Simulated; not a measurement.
# La2GeMgF6, PBE: a self-consistent calculation at fixed positions

Program: an electronic-structure code (development build), plane waves with its own PAW datasets. The cell is a known structure type with other elements put in, at an estimated volume. It was generated, and needn't be a real material.

## Input

Lengths are in Å, energies in eV and positions fractional. Keys for the starting density, mixing and convergence are left out.

```yaml
crystal:
  lattice:
    - [2.903843, 1.676533, 4.681095]
    - [-2.903843, 1.676533, 4.681095]
    - [0.0, -3.353065, 4.681095]
  atoms:
    - { symbol: La, position: [0.752, 0.752, 0.752] }
    - { symbol: Ge, position: [0.503, 0.503, 0.503] }
    - { symbol: Mg, position: [0.0, 0.0, 0.0] }
    - { symbol: F, position: [0.69, 0.255, 0.789] }
    - { symbol: F, position: [0.789, 0.69, 0.255] }
    - { symbol: F, position: [0.255, 0.789, 0.69] }
    - { symbol: F, position: [0.208, 0.324, 0.735] }
    - { symbol: F, position: [0.735, 0.208, 0.324] }
    - { symbol: F, position: [0.324, 0.735, 0.208] }
    - { symbol: La, position: [0.248, 0.248, 0.248] }
kpoints:
  mp_grid: { grid: [4, 4, 4], shift: [0.5, 0.5, 0.5] }
magnetization:
  spin_polarized: false
scf:
  occupations: { method: cold, width: 0.0296 }
  lower_state_search: "off"
hamiltonian:
  pseudopotentials: { kind: paw }
  xc: pbe
basis:
  ecutwfc: 420
```

## Result

- Free energy: -23570.9080 eV per cell, -2357.0908 eV per atom (its zero depends on the PAW datasets)
- Energy extrapolated to zero smearing: -23570.9074 eV per cell
- Valence electrons: 88
- k-points at the start of the run: 12
- Spin: not polarised

Electrons near each atom are the smooth valence density's integral over a sphere (radii in Å: La 1.40, Ge 1.40, Mg 1.40, F 0.96). The spheres may overlap, only waves up to 11 Å⁻¹ are summed, and the values aren't ionic charges.

| Atom | Electrons |
|---|---|
| La 1 | 8.31 |
| Ge 2 | 13.87 |
| Mg 3 | 9.23 |
| F 4 | 6.75 |
| F 5 | 6.75 |
| F 6 | 6.75 |
| F 7 | 6.75 |
| F 8 | 6.75 |
| F 9 | 6.75 |
| La 10 | 8.31 |

Long-wave Fourier components of the smooth valence density, as its integral over the cell times exp(-iG·r), in electrons:

| h k l | d, Å | Re | Im |
|---|---|---|---|
| 1 0 0 | 4.735 | -5.89 | 0.45 |
| 0 0 1 | 4.735 | -5.89 | 0.45 |
| 0 1 0 | 4.735 | -5.89 | 0.45 |
| 1 1 1 | 4.681 | -7.70 | 0.65 |
| 0 1 1 | 4.089 | 17.8 | 0.30 |
| 1 0 1 | 4.089 | 17.8 | 0.30 |
| 1 1 0 | 4.089 | 17.8 | 0.30 |
| 1 -1 0 | 2.904 | 12.5 | 0.92 |
| 0 1 -1 | 2.904 | 12.5 | 0.92 |
| 1 0 -1 | 2.904 | 12.5 | -0.92 |
| 1 1 2 | 2.879 | 14.7 | -0.06 |
| 2 1 1 | 2.879 | 14.7 | -0.06 |
| 1 2 1 | 2.879 | 14.7 | -0.06 |
| 1 -1 1 | 2.475 | -0.80 | -0.65 |

This state isn't known to be the ground state.
